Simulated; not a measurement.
# Mg4Fe8O16, PBE: a self-consistent calculation at fixed positions

Program: an electronic-structure code (development build), plane waves with its own PAW datasets. The cell is a slab in vacuum. It was generated, and needn't be a real material.

## Input

Lengths are in Å, energies in eV and positions fractional. Keys for the starting density, mixing and convergence are left out.

```yaml
crystal:
  lattice:
    - [6.011574, 0.0, 0.0]
    - [2.95736, -5.190688, 0.0]
    - [0.0, 0.0, 25.109575]
  atoms:
    - { symbol: Mg, position: [0.315759, 0.305641, 0.184579] }
    - { symbol: Mg, position: [0.631042, 0.655679, 0.372501] }
    - { symbol: Mg, position: [0.266, 0.327127, 0.03974] }
    - { symbol: Mg, position: [0.692897, 0.649912, 0.238171] }
    - { symbol: Fe, position: [0.823421, 0.813166, 0.112769] }
    - { symbol: Fe, position: [0.180034, 0.127652, 0.303137] }
    - { symbol: Fe, position: [0.674566, 0.613947, 0.011867] }
    - { symbol: Fe, position: [0.996501, 0.973203, 0.208351] }
    - { symbol: Fe, position: [0.323497, 0.790768, 0.108575] }
    - { symbol: Fe, position: [0.623884, 0.173233, 0.309622] }
    - { symbol: Fe, position: [0.809073, 0.321906, 0.113429] }
    - { symbol: Fe, position: [0.135911, 0.644329, 0.317706] }
    - { symbol: O, position: [0.462914, 0.508596, 0.059691] }
    - { symbol: O, position: [0.830381, 0.819703, 0.261064] }
    - { symbol: O, position: [0.98138, 0.984493, 0.068228] }
    - { symbol: O, position: [0.276984, 0.345796, 0.256631] }
    - { symbol: O, position: [0.962776, 0.535579, 0.069161] }
    - { symbol: O, position: [0.278052, 0.817885, 0.2514] }
    - { symbol: O, position: [0.170593, 0.646965, 0.154774] }
    - { symbol: O, position: [0.455152, 0.981505, 0.35496] }
    - { symbol: O, position: [0.648764, 0.667916, 0.165017] }
    - { symbol: O, position: [0.998397, 0.983277, 0.360564] }
    - { symbol: O, position: [0.103115, 0.169605, 0.157086] }
    - { symbol: O, position: [0.456231, 0.515215, 0.358844] }
    - { symbol: O, position: [0.470544, 0.997426, 0.055272] }
    - { symbol: O, position: [0.814324, 0.341686, 0.265112] }
    - { symbol: O, position: [0.649642, 0.14255, 0.153713] }
    - { symbol: O, position: [0.987139, 0.472295, 0.362243] }
kpoints:
  mp_grid: { grid: [4, 4, 1], shift: [0.5, 0.5, 0.0] }
magnetization:
  spin_polarized: false
scf:
  occupations: { method: fermi_dirac }
  lower_state_search: "off"
hamiltonian:
  pseudopotentials: { kind: paw }
  xc: pbe
basis:
  ecutwfc: 420
```

## Result

- Free energy: -52602.7594 eV per cell, -1878.6700 eV per atom (its zero depends on the PAW datasets)
- Energy extrapolated to zero smearing: -52602.0110 eV per cell
- Valence electrons: 264
- k-points at the start of the run: 8
- Spin: not polarised

Electrons near each atom are the smooth valence density's integral over a sphere (radii in Å: Mg 1.40, Fe 1.40, O 0.95). The spheres may overlap, only waves up to 11 Å⁻¹ are summed, and the values aren't ionic charges.

| Atom | Electrons |
|---|---|
| Mg 1 | 10.20 |
| Mg 2 | 10.85 |
| Mg 3 | 10.18 |
| Mg 4 | 10.96 |
| Fe 5 | 16.10 |
| Fe 6 | 15.65 |
| Fe 7 | 15.18 |
| Fe 8 | 15.80 |
| Fe 9 | 15.83 |
| Fe 10 | 15.21 |
| Fe 11 | 15.79 |
| Fe 12 | 15.64 |
| O 13 | 5.61 |
| O 14 | 5.68 |
| O 15 | 5.50 |
| O 16 | 5.62 |
| O 17 | 5.72 |
| O 18 | 5.59 |
| O 19 | 5.63 |
| O 20 | 5.61 |
| O 21 | 5.59 |
| O 22 | 5.38 |
| O 23 | 5.65 |
| O 24 | 5.65 |
| O 25 | 5.59 |
| O 26 | 5.62 |
| O 27 | 5.64 |
| O 28 | 5.53 |

Long-wave Fourier components of the smooth valence density, as the integral over the cell of the density times exp(-iG·r), in electrons:

| h k l | d, Å | Re | Im |
|---|---|---|---|
| 0 0 1 | 25.110 | 64.9 | -192 |
| 0 0 2 | 12.555 | -53.2 | -40.5 |
| 0 0 3 | 8.370 | 34.8 | -26.8 |
| 0 0 4 | 6.277 | -28.3 | -65.3 |
| 1 0 0 | 5.223 | 8.62 | 7.29 |
| 0 1 0 | 5.191 | -4.21 | 16.1 |
| 1 1 0 | 5.181 | 4.51 | -11.0 |
| 1 0 1 | 5.114 | -1.71 | -1.67 |
| 1 0 -1 | 5.114 | 1.15 | 27.6 |
| 0 1 1 | 5.083 | -2.05 | 2.65 |
| 0 1 -1 | 5.083 | -13.7 | 18.4 |
| 1 1 1 | 5.074 | 0.66 | -20.6 |
| 1 1 -1 | 5.074 | -1.76 | -2.50 |
| 0 0 5 | 5.022 | -35.2 | 14.5 |

This state isn't known to be the ground state. Spin polarisation was switched off, and a magnetic state may lie much lower.
